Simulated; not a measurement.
# CrKP2S7Se, a composed functional: a self-consistent calculation at fixed positions

Program: an electronic-structure code (development build), plane waves with its own PAW datasets. The cell is a crystal's, with a point defect. It was generated, and needn't be a real material.

## Input

Lengths are in Å, energies in eV and positions fractional. Keys for the starting density, mixing and convergence are left out.

```yaml
crystal:
  lattice:
    - [4.475705, 4.973669, 0.138043]
    - [4.587751, -5.073205, -0.015464]
    - [0.841979, -0.110238, -6.550374]
  atoms:
    - { symbol: Cr, position: [0.484738, 0.498054, 0.996365] }
    - { symbol: K, position: [0.11274, 0.893116, 0.488237] }
    - { symbol: P, position: [0.047841, 0.367278, 0.908524] }
    - { symbol: P, position: [0.643613, 0.94101, 0.08532] }
    - { symbol: S, position: [0.815079, 0.458676, 0.769844] }
    - { symbol: S, position: [0.512106, 0.169488, 0.242092] }
    - { symbol: S, position: [0.53079, 0.848889, 0.823612] }
    - { symbol: S, position: [0.149676, 0.493279, 0.163318] }
    - { symbol: S, position: [0.305826, 0.363316, 0.736319] }
    - { symbol: S, position: [0.642868, 0.673803, 0.276705] }
    - { symbol: S, position: [0.987385, 0.030813, 0.004701] }
    - { symbol: Se, position: [0.725285, 0.16377, 0.576844] }
kpoints:
  mp_grid: { grid: [3, 3, 3], shift: [0.0, 0.5, 0.5] }
magnetization:
  spin_polarized: false
scf:
  occupations: { method: methfessel_paxton, width: 0.0625 }
  lower_state_search: "off"
hamiltonian:
  pseudopotentials: { kind: paw }
  xc: { exchange: { pbe: 0.83, rpbe: 0.17 }, correlation: pbe }
basis:
  ecutwfc: 420
```

## Result

- Free energy: -18220.0336 eV per cell, -1518.3361 eV per atom (its zero depends on the PAW datasets)
- Energy extrapolated to zero smearing: -18220.0327 eV per cell
- Valence electrons: 91
- k-points at the start of the run: 14
- Spin: not polarised

Electrons near each atom are the smooth valence density's integral over a sphere (radii in Å: Cr 1.40, K 1.40, P 1.39, S 1.32, Se 1.40). The spheres may overlap, only waves up to 11 Å⁻¹ are summed, and the values aren't ionic charges.

| Atom | Electrons |
|---|---|
| Cr 1 | 13.17 |
| K 2 | 7.79 |
| P 3 | 5.43 |
| P 4 | 5.01 |
| S 5 | 5.48 |
| S 6 | 5.23 |
| S 7 | 5.38 |
| S 8 | 5.36 |
| S 9 | 5.47 |
| S 10 | 5.31 |
| S 11 | 5.23 |
| Se 12 | 14.76 |

Long-wave Fourier components of the smooth valence density, as its integral over the cell times exp(-iG·r), in electrons:

| h k l | d, Å | Re | Im |
|---|---|---|---|
| 0 1 0 | 6.765 | -3.37 | -11.6 |
| 1 0 0 | 6.644 | -12.6 | 11.6 |
| 0 0 1 | 6.559 | 8.31 | 6.60 |
| 1 -1 0 | 5.021 | 1.50 | 9.78 |
| 0 1 1 | 4.981 | -10.5 | 3.58 |
| 1 0 1 | 4.823 | -14.4 | -6.00 |
| 1 0 -1 | 4.526 | -5.11 | -9.89 |
| 1 1 0 | 4.502 | 15.3 | 8.86 |
| 0 1 -1 | 4.477 | -27.1 | 6.05 |
| 1 -1 -1 | 4.048 | 22.9 | 15.9 |
| 1 -1 1 | 3.929 | 15.0 | 4.58 |
| 1 1 1 | 3.926 | -3.57 | -1.42 |
| 1 1 -1 | 3.529 | -7.37 | -9.52 |
| 0 2 0 | 3.383 | 10.8 | 0.17 |

This state isn't known to be the ground state.
